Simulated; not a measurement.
# Cu2Sb2O7Hg, PBE: a self-consistent calculation at fixed positions

Program: an electronic-structure code (development build), plane waves with its own PAW datasets. The cell is a crystal's, with a point defect. It was generated, and needn't be a real material.

## Input

Lengths are in Å, energies in eV and positions fractional. Keys for the starting density, mixing and convergence are left out.

```yaml
crystal:
  lattice:
    - [3.884981, 4.5621, 0.017731]
    - [3.873832, -4.552539, 0.043766]
    - [1.797654, 0.016628, -5.002376]
  atoms:
    - { symbol: Cu, position: [0.314509, 0.695853, 0.503058] }
    - { symbol: Cu, position: [0.671962, 0.334708, 0.518309] }
    - { symbol: Sb, position: [0.204831, 0.199851, 0.104134] }
    - { symbol: Sb, position: [0.806149, 0.81023, 0.895358] }
    - { symbol: O, position: [0.004596, 0.017504, 0.991421] }
    - { symbol: O, position: [0.370184, 0.376038, 0.756416] }
    - { symbol: O, position: [0.560213, 0.602626, 0.215274] }
    - { symbol: O, position: [0.395498, 0.058684, 0.323772] }
    - { symbol: O, position: [0.931582, 0.604684, 0.694043] }
    - { symbol: O, position: [0.606335, 0.950308, 0.674862] }
    - { symbol: O, position: [0.062403, 0.368028, 0.320109] }
    - { symbol: Hg, position: [0.748771, 0.334565, 0.991405] }
kpoints:
  mp_grid: { grid: [3, 3, 4], shift: [0.5, 0.0, 0.5] }
magnetization:
  spin_polarized: false
scf:
  occupations: { method: fermi_dirac }
  lower_state_search: "off"
hamiltonian:
  pseudopotentials: { kind: paw }
  xc: pbe
basis:
  ecutwfc: 420
```

## Result

- Free energy: -43991.8714 eV per cell, -3665.9893 eV per atom (its zero depends on the PAW datasets)
- Energy extrapolated to zero smearing: -43991.8070 eV per cell
- Valence electrons: 130
- k-points at the start of the run: 18
- Spin: not polarised

Electrons near each atom are the smooth valence density's integral over a sphere (radii in Å: Cu 1.40, Sb 1.40, O 0.95, Hg 1.40). The spheres may overlap, only waves up to 11 Å⁻¹ are summed, and the values aren't ionic charges.

| Atom | Electrons |
|---|---|
| Cu 1 | 18.20 |
| Cu 2 | 18.33 |
| Sb 3 | 14.31 |
| Sb 4 | 13.89 |
| O 5 | 5.97 |
| O 6 | 5.68 |
| O 7 | 5.58 |
| O 8 | 5.58 |
| O 9 | 5.71 |
| O 10 | 5.52 |
| O 11 | 5.64 |
| Hg 12 | 18.79 |

Long-wave Fourier components of the smooth valence density, as its integral over the cell times exp(-iG·r), in electrons:

| h k l | d, Å | Re | Im |
|---|---|---|---|
| 1 0 0 | 5.710 | -9.65 | 14.4 |
| 0 1 0 | 5.707 | -15.6 | -16.0 |
| 0 0 1 | 5.016 | -1.09 | 3.77 |
| 1 -1 0 | 4.557 | -6.35 | -8.79 |
| 1 0 1 | 4.379 | 4.60 | 17.2 |
| 0 1 1 | 4.357 | 0.95 | -15.4 |
| 1 1 0 | 3.661 | 16.4 | -8.45 |
| 1 1 1 | 3.573 | -39.3 | -5.10 |
| 1 -1 1 | 3.383 | 35.4 | -6.11 |
| 0 1 -1 | 3.367 | 24.8 | -11.7 |
| 1 -1 -1 | 3.364 | 28.8 | -2.33 |
| 1 0 -1 | 3.358 | 37.7 | 13.4 |
| 2 0 0 | 2.855 | -28.1 | 0.51 |
| 0 2 0 | 2.854 | -23.9 | 13.7 |

This state isn't known to be the ground state.
